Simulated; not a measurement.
# Sn2Lu2Ag2, r2SCAN: a self-consistent calculation at fixed positions

Program: an electronic-structure code (development build), plane waves with its own PAW datasets. The cell matches entry 7209347 of the Crystallography Open Database, at 1.039 times its volume per atom.

## Input

Lengths are in Å, energies in eV and positions fractional. Keys for the starting density, mixing and convergence are left out.

```yaml
crystal:
  lattice:
    - [4.69482356, 0.0, 0.0]
    - [-2.34741178, 4.06583875, 0.0]
    - [0.0, 0.0, 7.32534282]
  atoms:
    - { symbol: Sn, position: [0.3333, 0.6667, 0.279] }
    - { symbol: Sn, position: [0.6666, 0.3333, 0.779] }
    - { symbol: Lu, position: [0.0, 0.0, 0.0] }
    - { symbol: Lu, position: [0.0, 0.0, 0.5] }
    - { symbol: Ag, position: [0.3333, 0.6667, 0.685] }
    - { symbol: Ag, position: [0.6666, 0.3333, 0.185] }
kpoints:
  mp_grid: { grid: [5, 5, 3], shift: [0.0, 0.0, 0.5] }
magnetization:
  spin_polarized: false
scf:
  occupations: { method: methfessel_paxton, width: 0.0683 }
  lower_state_search: "off"
hamiltonian:
  pseudopotentials: { kind: paw }
  xc: r2scan
basis:
  ecutwfc: 500
```

## Result

- Free energy: -56775.8843 eV per cell, -9462.6474 eV per atom (its zero depends on the PAW datasets)
- Energy extrapolated to zero smearing: -56775.8836 eV per cell
- Valence electrons: 116
- k-points at the start of the run: 24
- Spin: not polarised

Electrons near each atom are the smooth valence density's integral over a sphere (radii in Å: Sn 1.40, Lu 1.40, Ag 1.40). The spheres may overlap, only waves up to 11 Å⁻¹ are summed, and the values aren't ionic charges.

| Atom | Electrons |
|---|---|
| Sn 1 | 12.39 |
| Sn 2 | 12.39 |
| Lu 3 | 22.76 |
| Lu 4 | 22.76 |
| Ag 5 | 18.21 |
| Ag 6 | 18.21 |

Long-wave Fourier components of the smooth valence density, as its integral over the cell times exp(-iG·r), in electrons:

| h k l | d, Å | Re | Im |
|---|---|---|---|
| 0 1 0 | 4.066 | 14.4 | 0.00 |
| 1 0 0 | 4.066 | 14.4 | -0.01 |
| 1 -1 0 | 4.066 | 14.4 | -0.01 |
| 0 0 2 | 3.663 | 0.46 | -14.1 |
| 0 1 1 | 3.555 | -6.46 | -12.7 |
| 0 1 -1 | 3.555 | 6.46 | -12.7 |
| 1 0 1 | 3.555 | 6.45 | 12.7 |
| 1 0 -1 | 3.555 | -6.46 | 12.7 |
| 1 -1 1 | 3.555 | -6.45 | -12.7 |
| 1 -1 -1 | 3.555 | 6.46 | -12.7 |
| 0 1 2 | 2.721 | 47.1 | 5.83 |
| 0 1 -2 | 2.721 | 47.1 | -5.83 |
| 1 0 2 | 2.721 | 47.1 | 5.84 |
| 1 0 -2 | 2.721 | 47.1 | -5.83 |

This state isn't known to be the ground state.
